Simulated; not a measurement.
# Np2O4, PBE +U: a self-consistent calculation at fixed positions

Program: an electronic-structure code (development build), plane waves with its own PAW datasets. The cell is a known structure type with other elements put in, at an estimated volume. It was generated, and needn't be a real material.

## Input

Lengths are in Å, energies in eV and positions fractional. Keys for the starting density, mixing and convergence are left out.

```yaml
crystal:
  lattice:
    - [2.73050836, 2.73050836, 0.0]
    - [-2.73050836, 2.73050836, 0.0]
    - [0.0, 0.0, 5.46101671]
  atoms:
    - { symbol: Np, position: [0.0, 0.0, 0.0], spin: 3.0 }
    - { symbol: Np, position: [0.5, 0.5, 0.5], spin: 3.0 }
    - { symbol: O, position: [0.5, 0.0, 0.25] }
    - { symbol: O, position: [0.0, 0.5, 0.75] }
    - { symbol: O, position: [0.5, 0.0, 0.75] }
    - { symbol: O, position: [0.0, 0.5, 0.25] }
kpoints:
  mp_grid: { grid: [5, 5, 4], shift: [0.0, 0.0, 0.0] }
magnetization:
  spin_polarized: true
scf:
  occupations: { method: fermi_dirac, width: 0.0309 }
hamiltonian:
  pseudopotentials: { kind: paw }
  xc: pbe
  hubbard:
    projectors: all-electron-ortho-atomic
    sites: [{ species: Np, l: f, u_eff: 4.51 }]
basis:
  ecutwfc: 420
```

## Result

- Free energy: -31404.4228 eV per cell, -5234.0705 eV per atom (its zero depends on the PAW datasets)
- Energy extrapolated to zero smearing: -31404.4228 eV per cell
- Valence electrons: 54
- k-points at the start of the run: 51 (the crystal's symmetry wasn't imposed)
- Spin: collinear
- Total spin moment of the cell: about 6.0 μB

Electrons near each atom are the smooth valence density's integral over a sphere (radii in Å: Np 1.40, O 0.95). The spheres may overlap, only waves up to 11 Å⁻¹ are summed, and the values aren't ionic charges. The spin moments are the program's own, from other spheres that don't overlap.

| Atom | Electrons | Spin moment, μB |
|---|---|---|
| Np 1 | 12.00 | 2.71 |
| Np 2 | 12.00 | 2.71 |
| O 3 | 5.74 | -0.03 |
| O 4 | 5.74 | -0.03 |
| O 5 | 5.74 | -0.03 |
| O 6 | 5.74 | -0.03 |

Long-wave Fourier components of the smooth valence density, as the integral over the cell of the density times exp(-iG·r), in electrons:

| h k l | d, Å | Re | Im |
|---|---|---|---|
| 0 1 1 | 3.153 | 13.9 | 0.00 |
| 0 1 -1 | 3.153 | 13.9 | 0.00 |
| 1 0 1 | 3.153 | 13.9 | 0.00 |
| 1 0 -1 | 3.153 | 13.9 | 0.00 |
| 1 1 0 | 2.731 | -5.91 | 0.00 |
| 1 -1 0 | 2.731 | -5.91 | 0.00 |
| 0 0 2 | 2.731 | -5.91 | 0.00 |
| 0 2 0 | 1.931 | 16.7 | 0.00 |
| 2 0 0 | 1.931 | 16.7 | 0.00 |
| 1 1 2 | 1.931 | 16.7 | 0.00 |
| 1 1 -2 | 1.931 | 16.7 | 0.00 |
| 1 -1 2 | 1.931 | 16.7 | 0.00 |
| 1 -1 -2 | 1.931 | 16.7 | 0.00 |
| 1 2 1 | 1.647 | 2.77 | 0.00 |

This state isn't known to be the ground state. An open f shell has many self-consistent states, and a run often ends in a higher one.
